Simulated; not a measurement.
# TbAl2Sn2, PBEsol +U: a self-consistent calculation at fixed positions

Program: an electronic-structure code (development build), plane waves with its own PAW datasets. The cell is a known structure type with other elements put in, then strained and with its atoms displaced. It was generated, and needn't be a real material.

## Input

Lengths are in Å, energies in eV and positions fractional. Keys for the starting density, mixing and convergence are left out.

```yaml
crystal:
  lattice:
    - [4.474241, 0.004689, -0.003884]
    - [-2.23306, 3.857256, -0.018358]
    - [-0.006105, -0.036843, 7.071895]
  atoms:
    - { symbol: Tb, position: [0.994049, 0.982425, 0.996363] }
    - { symbol: Al, position: [0.327118, 0.664802, 0.655998] }
    - { symbol: Al, position: [0.628794, 0.285267, 0.353951] }
    - { symbol: Sn, position: [0.328068, 0.659338, 0.255899] }
    - { symbol: Sn, position: [0.655142, 0.315158, 0.741246] }
kpoints:
  mp_grid: { grid: [5, 5, 3], shift: [0.5, 0.0, 0.5] }
magnetization:
  spin_polarized: false
scf:
  occupations: { method: fermi_dirac }
hamiltonian:
  pseudopotentials: { kind: paw }
  xc: pbesol
  hubbard:
    projectors: all-electron-ortho-atomic
    sites: [{ species: Tb, l: f, u_eff: 5.16 }]
basis:
  ecutwfc: 420
```

## Result

- Free energy: -22779.7495 eV per cell, -4555.9499 eV per atom (its zero depends on the PAW datasets)
- Energy extrapolated to zero smearing: -22779.6696 eV per cell
- Valence electrons: 53
- k-points at the start of the run: 38
- Spin: not polarised

Electrons near each atom are the smooth valence density's integral over a sphere (radii in Å: Tb 1.40, Al 1.40, Sn 1.40). The spheres may overlap, only waves up to 11 Å⁻¹ are summed, and the values aren't ionic charges.

| Atom | Electrons |
|---|---|
| Tb 1 | 16.81 |
| Al 2 | 2.06 |
| Al 3 | 2.07 |
| Sn 4 | 12.54 |
| Sn 5 | 12.57 |

Eigenvalues of the Hubbard occupation matrices (for one spin):

- Tb 1 4f: 0.00 0.01 0.24 1.00 1.00 1.00 1.00

Long-wave Fourier components of the smooth valence density, as its integral over the cell times exp(-iG·r), in electrons:

| h k l | d, Å | Re | Im |
|---|---|---|---|
| 0 0 1 | 7.072 | 13.2 | 0.45 |
| 1 0 0 | 3.874 | 2.17 | -0.20 |
| 1 -1 0 | 3.867 | 2.32 | -0.70 |
| 0 1 0 | 3.859 | 3.53 | 0.64 |
| 0 0 2 | 3.536 | -6.15 | 0.30 |
| 1 0 -1 | 3.408 | 28.1 | 0.79 |
| 0 1 -1 | 3.403 | -1.54 | 0.27 |
| 1 -1 1 | 3.398 | 28.0 | -0.90 |
| 1 0 1 | 3.388 | -0.95 | -0.02 |
| 1 -1 -1 | 3.388 | -1.05 | -0.64 |
| 0 1 1 | 3.373 | 27.8 | 3.01 |
| 0 1 -2 | 2.621 | 17.9 | 1.08 |
| 1 0 -2 | 2.620 | 17.0 | 0.22 |
| 1 -1 2 | 2.615 | 16.9 | -0.36 |

This state isn't known to be the ground state.
